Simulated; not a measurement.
# N2Re2Tm6, PBE +U: a self-consistent calculation at fixed positions

Program: an electronic-structure code (development build), plane waves with its own PAW datasets. The cell is a known structure type with other elements put in, at an estimated volume. It was generated, and needn't be a real material.

## Input

Lengths are in Å, energies in eV and positions fractional. Keys for the starting density, mixing and convergence are left out.

```yaml
crystal:
  lattice:
    - [4.63719914, 0.0, 4.63719914]
    - [0.0, 4.63719914, 0.0]
    - [4.63719914, 0.0, -4.63719914]
  atoms:
    - { symbol: "N", position: [0.0, 0.5, 0.5] }
    - { symbol: "N", position: [0.5, 0.5, 0.0] }
    - { symbol: Re, position: [0.0, 0.0, 0.0], spin: 2.0 }
    - { symbol: Re, position: [0.5, 0.0, 0.5], spin: 2.0 }
    - { symbol: Tm, position: [0.25, 0.5, 0.75], spin: 2.0 }
    - { symbol: Tm, position: [0.75, 0.5, 0.25], spin: 2.0 }
    - { symbol: Tm, position: [0.0, 0.0, 0.5], spin: 2.0 }
    - { symbol: Tm, position: [0.5, 0.0, 0.0], spin: 2.0 }
    - { symbol: Tm, position: [0.25, 0.5, 0.25], spin: 2.0 }
    - { symbol: Tm, position: [0.75, 0.5, 0.75], spin: 2.0 }
kpoints:
  mp_grid: { grid: [3, 4, 3], shift: [0.5, 0.5, 0.5] }
magnetization:
  spin_polarized: true
scf:
  occupations: { method: cold, width: 0.212 }
hamiltonian:
  pseudopotentials: { kind: paw }
  xc: pbe
  hubbard:
    projectors: all-electron-ortho-atomic
    sites:
      - { species: Re, l: d, u_eff: 2.32 }
      - { species: Tm, l: f, u_eff: 3.89 }
basis:
  ecutwfc: 420
```

## Result

- Free energy: -99966.1962 eV per cell, -9996.6196 eV per atom (its zero depends on the PAW datasets)
- Energy extrapolated to zero smearing: -99966.1688 eV per cell
- Valence electrons: 178
- k-points at the start of the run: 18 (the crystal's symmetry wasn't imposed)
- Spin: collinear
- Total spin moment of the cell: about 13.6 μB

Electrons near each atom are the smooth valence density's integral over a sphere (radii in Å: N 1.02, Re 1.40, Tm 1.40). The spheres may overlap, only waves up to 11 Å⁻¹ are summed, and the values aren't ionic charges. The spin moments are the program's own, from other spheres that don't overlap.

| Atom | Electrons | Spin moment, μB |
|---|---|---|
| N 1 | 5.00 | 0.01 |
| N 2 | 5.00 | 0.01 |
| Re 3 | 13.34 | 1.89 |
| Re 4 | 13.34 | 1.89 |
| Tm 5 | 20.92 | 1.64 |
| Tm 6 | 20.92 | 1.64 |
| Tm 7 | 20.92 | 1.64 |
| Tm 8 | 20.92 | 1.64 |
| Tm 9 | 20.91 | 1.67 |
| Tm 10 | 20.91 | 1.67 |

Long-wave Fourier components of the smooth valence density, as its integral over the cell times exp(-iG·r), in electrons:

| h k l | d, Å | Re | Im |
|---|---|---|---|
| 0 1 0 | 4.637 | -23.7 | 0.00 |
| 1 0 1 | 4.637 | -23.7 | 0.00 |
| 1 0 -1 | 4.637 | -23.8 | 0.00 |
| 0 0 2 | 3.279 | -7.32 | 0.00 |
| 1 1 1 | 3.279 | -7.50 | 0.00 |
| 1 1 -1 | 3.279 | -7.32 | 0.00 |
| 1 -1 1 | 3.279 | -7.35 | 0.00 |
| 1 -1 -1 | 3.279 | -7.49 | 0.00 |
| 2 0 0 | 3.279 | -7.48 | 0.00 |
| 0 1 2 | 2.677 | 95.5 | 0.00 |
| 0 1 -2 | 2.677 | 95.5 | 0.00 |
| 2 1 0 | 2.677 | 95.5 | 0.00 |
| 2 -1 0 | 2.677 | 95.5 | 0.00 |
| 0 2 0 | 2.319 | 96.1 | 0.00 |

This state isn't known to be the ground state. An open f shell has many self-consistent states, and a run often ends in a higher one.
